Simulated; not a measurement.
# SeHgCsCl6, PBE: a self-consistent calculation at fixed positions

Program: an electronic-structure code (development build), plane waves with its own PAW datasets. The cell is a crystal's, with a point defect. It was generated, and needn't be a real material.

## Input

Lengths are in Å, energies in eV and positions fractional. Keys for the starting density, mixing and convergence are left out.

```yaml
crystal:
  lattice:
    - [-0.027989, 5.24023, 4.893382]
    - [5.100056, 0.113336, 4.752056]
    - [5.166515, 5.165364, 0.046877]
  atoms:
    - { symbol: Se, position: [0.997989, 0.987305, 0.000191] }
    - { symbol: Hg, position: [0.240404, 0.251029, 0.264369] }
    - { symbol: Cs, position: [0.738318, 0.747576, 0.748033] }
    - { symbol: Cl, position: [0.749218, 0.241808, 0.230512] }
    - { symbol: Cl, position: [0.217887, 0.753062, 0.238968] }
    - { symbol: Cl, position: [0.244642, 0.760507, 0.759463] }
    - { symbol: Cl, position: [0.750978, 0.245951, 0.748895] }
    - { symbol: Cl, position: [0.234369, 0.224285, 0.772493] }
    - { symbol: Cl, position: [0.750723, 0.757646, 0.238598] }
kpoints:
  mp_grid: { grid: [3, 3, 3], shift: [0.0, 0.5, 0.0] }
magnetization:
  spin_polarized: false
scf:
  occupations: { method: fermi_dirac }
hamiltonian:
  pseudopotentials: { kind: paw }
  xc: pbe
total_charge: -2
basis:
  ecutwfc: 420
```

## Result

- Free energy: -31425.8399 eV per cell, -3491.7600 eV per atom (its zero depends on the PAW datasets)
- Energy extrapolated to zero smearing: -31425.7691 eV per cell
- Valence electrons: 89
- k-points at the start of the run: 14
- Spin: not polarised

Electrons near each atom are the smooth valence density's integral over a sphere (radii in Å: Se 1.40, Hg 1.40, Cs 1.40, Cl 1.28). The spheres may overlap, only waves up to 11 Å⁻¹ are summed, and the values aren't ionic charges.

| Atom | Electrons |
|---|---|
| Se 1 | 15.16 |
| Hg 2 | 18.57 |
| Cs 3 | 6.75 |
| Cl 4 | 6.25 |
| Cl 5 | 6.28 |
| Cl 6 | 6.26 |
| Cl 7 | 6.24 |
| Cl 8 | 6.30 |
| Cl 9 | 6.29 |

Long-wave Fourier components of the smooth valence density, as its integral over the cell times exp(-iG·r), in electrons:

| h k l | d, Å | Re | Im |
|---|---|---|---|
| 1 0 0 | 5.898 | 16.6 | -10.7 |
| 1 1 1 | 5.849 | 18.7 | 12.8 |
| 0 0 1 | 5.775 | 15.0 | -11.1 |
| 0 1 0 | 5.673 | 15.8 | -10.0 |
| 0 1 1 | 5.146 | 2.09 | 2.95 |
| 1 0 1 | 5.143 | 2.10 | -0.65 |
| 1 1 0 | 4.796 | 2.21 | -0.05 |
| 1 1 2 | 3.653 | 21.8 | -2.16 |
| 1 -1 0 | 3.623 | 21.5 | -0.74 |
| 2 1 1 | 3.576 | 21.7 | -0.17 |
| 1 0 -1 | 3.543 | 21.2 | 2.47 |
| 1 2 1 | 3.475 | 21.0 | 1.68 |
| 0 1 -1 | 3.443 | 21.1 | 1.33 |
| 2 1 2 | 3.116 | 9.20 | -9.01 |

This state isn't known to be the ground state.
